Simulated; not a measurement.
# F3KMn, r2SCAN with spin-orbit coupling: a self-consistent calculation at fixed positions

Program: an electronic-structure code (development build), plane waves with its own PAW datasets. The cell is strained, with displaced atoms. It was generated, and needn't be a real material.

## Input

Lengths are in Å, energies in eV and positions fractional. Keys for the starting density, mixing and convergence are left out.

```yaml
crystal:
  lattice:
    - [4.204898, 0.089546, -0.004294]
    - [0.089546, 4.313375, -0.012819]
    - [-0.004294, -0.012819, 4.273013]
  atoms:
    - { symbol: F, position: [0.497695, 0.018578, 0.960871] }
    - { symbol: F, position: [0.026771, 0.49571, 0.051449] }
    - { symbol: F, position: [0.990341, 0.033569, 0.537963] }
    - { symbol: K, position: [0.540267, 0.49685, 0.528302] }
    - { symbol: Mn, position: [0.997444, 0.009978, 0.037217], spin: 4.5, spin_axis: [-0.001, -0.003, 0.99999] }
kpoints:
  mp_grid: { grid: [4, 4, 4], shift: [0.0, 0.5, 0.5] }
magnetization:
  noncollinear: true
  spin_orbit: true
scf:
  occupations: { method: fermi_dirac }
hamiltonian:
  pseudopotentials: { kind: paw_fr }
  xc: r2scan
basis:
  ecutwfc: 500
```

## Result

- Free energy: -7880.0488 eV per cell, -1576.0098 eV per atom (its zero depends on the PAW datasets)
- Energy extrapolated to zero smearing: -7880.0488 eV per cell
- Valence electrons: 45
- k-points at the start of the run: 64
- Spin: spinor wavefunctions
- Total spin moment of the cell: about (0.0, 0.0, 5.0) μB

Electrons near each atom are the smooth valence density's integral over a sphere (radii in Å: F 0.96, K 1.40, Mn 1.40). The spheres may overlap, only waves up to 11 Å⁻¹ are summed, and the values aren't ionic charges. The spin moments are the program's own, under a smooth weight round each atom that overlaps its neighbours', so an atom can show some of a neighbour's spin and they needn't add up to the total.

| Atom | Electrons | Spin moment (x, y, z), μB |
|---|---|---|
| F 1 | 6.74 | 0.00, 0.00, 0.28 |
| F 2 | 6.73 | 0.00, 0.00, 0.26 |
| F 3 | 6.74 | 0.00, 0.00, 0.27 |
| K 4 | 7.81 | 0.00, 0.00, 0.00 |
| Mn 5 | 14.01 | 0.00, -0.01, 4.35 |

Long-wave Fourier components of the smooth valence density, as its integral over the cell times exp(-iG·r), in electrons:

| h k l | d, Å | Re | Im |
|---|---|---|---|
| 0 1 0 | 4.310 | 11.7 | -3.14 |
| 0 0 1 | 4.273 | 11.4 | -0.61 |
| 1 0 0 | 4.202 | 12.0 | 1.03 |
| 1 1 0 | 3.074 | 9.85 | -1.15 |
| 0 1 -1 | 3.044 | 9.63 | -1.29 |
| 0 1 1 | 3.026 | 10.1 | 0.95 |
| 1 0 -1 | 2.999 | 9.79 | 2.68 |
| 1 0 1 | 2.993 | 8.70 | -7.41 |
| 1 -1 0 | 2.948 | 9.42 | 1.30 |
| 1 1 -1 | 2.502 | -9.51 | 2.32 |
| 1 1 1 | 2.489 | -8.78 | 2.47 |
| 1 -1 1 | 2.429 | -8.18 | 0.80 |
| 1 -1 -1 | 2.423 | -9.15 | 0.74 |
| 0 2 0 | 2.155 | 24.0 | -3.43 |

This state isn't known to be the ground state.
